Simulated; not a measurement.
# Tb2Cs2Cd2Se6Zn, r2SCAN: a self-consistent calculation at fixed positions

Program: an electronic-structure code (development build), plane waves with its own PAW datasets. The cell is a crystal's, with a point defect. It was generated, and needn't be a real material.

## Input

Lengths are in Å, energies in eV and positions fractional. Keys for the starting density, mixing and convergence are left out.

```yaml
crystal:
  lattice:
    - [4.246704, 0.009214, 0.010007]
    - [2.106236, -7.87705, -0.000698]
    - [-0.02609, -0.008001, -11.048388]
  atoms:
    - { symbol: Tb, position: [0.012879, 0.996736, 0.000587] }
    - { symbol: Tb, position: [0.010913, 0.000589, 0.513019] }
    - { symbol: Cs, position: [0.753043, 0.511207, 0.756571] }
    - { symbol: Cs, position: [0.264761, 0.483788, 0.256122] }
    - { symbol: Cd, position: [0.451209, 0.080572, 0.753357] }
    - { symbol: Cd, position: [0.52275, 0.934035, 0.248183] }
    - { symbol: Se, position: [0.365814, 0.236047, 0.956193] }
    - { symbol: Se, position: [0.632066, 0.756989, 0.444777] }
    - { symbol: Se, position: [0.619092, 0.771539, 0.042009] }
    - { symbol: Se, position: [0.391208, 0.236253, 0.540318] }
    - { symbol: Se, position: [0.074336, 0.884699, 0.749867] }
    - { symbol: Se, position: [0.934487, 0.125708, 0.243888] }
    - { symbol: Zn, position: [0.185832, 0.61253, 0.967928] }
kpoints:
  mp_grid: { grid: [5, 3, 2], shift: [0.5, 0.5, 0.0] }
magnetization:
  spin_polarized: false
scf:
  occupations: { method: fermi_dirac }
  lower_state_search: standard
hamiltonian:
  pseudopotentials: { kind: paw }
  xc: r2scan
total_charge: -1
basis:
  ecutwfc: 500
```

## Result

- Free energy: -84012.2348 eV per cell, -6462.4796 eV per atom (its zero depends on the PAW datasets)
- Energy extrapolated to zero smearing: -84012.0667 eV per cell
- Valence electrons: 205
- k-points at the start of the run: 16
- Spin: not polarised

Electrons near each atom are the smooth valence density's integral over a sphere (radii in Å: Tb 1.40, Cs 1.40, Cd 1.40, Se 1.40, Zn 1.40). The spheres may overlap, only waves up to 11 Å⁻¹ are summed, and the values aren't ionic charges.

| Atom | Electrons |
|---|---|
| Tb 1 | 16.93 |
| Tb 2 | 16.85 |
| Cs 3 | 6.74 |
| Cs 4 | 6.72 |
| Cd 5 | 18.90 |
| Cd 6 | 18.89 |
| Se 7 | 15.18 |
| Se 8 | 15.14 |
| Se 9 | 15.30 |
| Se 10 | 15.16 |
| Se 11 | 15.26 |
| Se 12 | 15.22 |
| Zn 13 | 11.28 |

Long-wave Fourier components of the smooth valence density, as its integral over the cell times exp(-iG·r), in electrons:

| h k l | d, Å | Re | Im |
|---|---|---|---|
| 0 0 1 | 11.048 | 12.9 | 2.54 |
| 0 1 0 | 7.882 | 71.8 | 5.06 |
| 0 1 1 | 6.421 | 3.86 | 6.57 |
| 0 1 -1 | 6.412 | -15.6 | 7.80 |
| 0 0 2 | 5.524 | 13.6 | 4.25 |
| 0 1 2 | 4.527 | -16.3 | -0.37 |
| 0 1 -2 | 4.521 | -7.79 | 14.5 |
| 1 0 0 | 4.105 | -12.7 | -13.8 |
| 1 1 0 | 4.096 | -15.0 | 5.38 |
| 0 2 0 | 3.941 | 8.39 | -10.5 |
| 1 0 -1 | 3.854 | -16.4 | -13.3 |
| 1 1 -1 | 3.846 | 18.4 | 4.55 |
| 1 0 1 | 3.842 | 24.7 | -6.98 |
| 1 1 1 | 3.835 | -15.8 | 9.33 |

This state isn't known to be the ground state.
